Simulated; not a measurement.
# LuKS2, a composed functional: a self-consistent calculation at fixed positions

Program: an electronic-structure code (development build), plane waves with its own PAW datasets. The cell is strained, with displaced atoms. It was generated, and needn't be a real material.

## Input

Lengths are in Å, energies in eV and positions fractional. Keys for the starting density, mixing and convergence are left out.

```yaml
crystal:
  lattice:
    - [4.048679, 0.008622, 0.000751]
    - [-2.016872, 3.348785, 0.049806]
    - [-2.020464, 1.22036, 7.359854]
  atoms:
    - { symbol: Lu, position: [0.519655, 0.527833, 0.49215] }
    - { symbol: K, position: [0.990122, 0.003174, 0.004288] }
    - { symbol: S, position: [0.235447, 0.771111, 0.696862] }
    - { symbol: S, position: [0.784003, 0.236462, 0.302244] }
kpoints:
  mp_grid: { grid: [5, 6, 3], shift: [0.5, 0.0, 0.5] }
magnetization:
  spin_polarized: false
scf:
  occupations: { method: fermi_dirac, width: 0.0114 }
  lower_state_search: "off"
hamiltonian:
  pseudopotentials: { kind: paw }
  xc: { exchange: b88, correlation: vwn5 }
basis:
  ecutwfc: 420
```

## Result

- Free energy: -18266.3644 eV per cell, -4566.5911 eV per atom (its zero depends on the PAW datasets)
- Energy extrapolated to zero smearing: -18266.3644 eV per cell
- Valence electrons: 46
- k-points at the start of the run: 46
- Spin: not polarised

Electrons near each atom are the smooth valence density's integral over a sphere (radii in Å: Lu 1.40, K 1.40, S 1.32). The spheres may overlap, only waves up to 11 Å⁻¹ are summed, and the values aren't ionic charges.

| Atom | Electrons |
|---|---|
| Lu 1 | 22.85 |
| K 2 | 7.87 |
| S 3 | 5.46 |
| S 4 | 5.52 |

Long-wave Fourier components of the smooth valence density, as its integral over the cell times exp(-iG·r), in electrons:

| h k l | d, Å | Re | Im |
|---|---|---|---|
| 0 0 1 | 7.341 | -18.6 | -1.33 |
| 0 0 2 | 3.671 | 19.0 | 1.52 |
| 1 0 0 | 3.438 | -11.6 | 2.57 |
| 1 -1 -1 | 3.425 | -12.3 | 0.55 |
| 0 1 0 | 3.299 | -11.6 | 3.01 |
| 1 0 -1 | 3.297 | 17.0 | -2.22 |
| 1 -1 0 | 3.286 | 17.3 | 1.61 |
| 0 1 1 | 3.233 | 17.1 | -2.38 |
| 1 0 1 | 2.958 | 26.8 | -1.37 |
| 1 -1 -2 | 2.949 | 26.9 | -0.34 |
| 0 1 -1 | 2.826 | 25.4 | -3.76 |
| 1 0 -2 | 2.707 | -8.99 | 3.94 |
| 0 1 2 | 2.706 | -9.17 | 0.87 |
| 1 -1 1 | 2.701 | -8.96 | -1.45 |

This state isn't known to be the ground state.
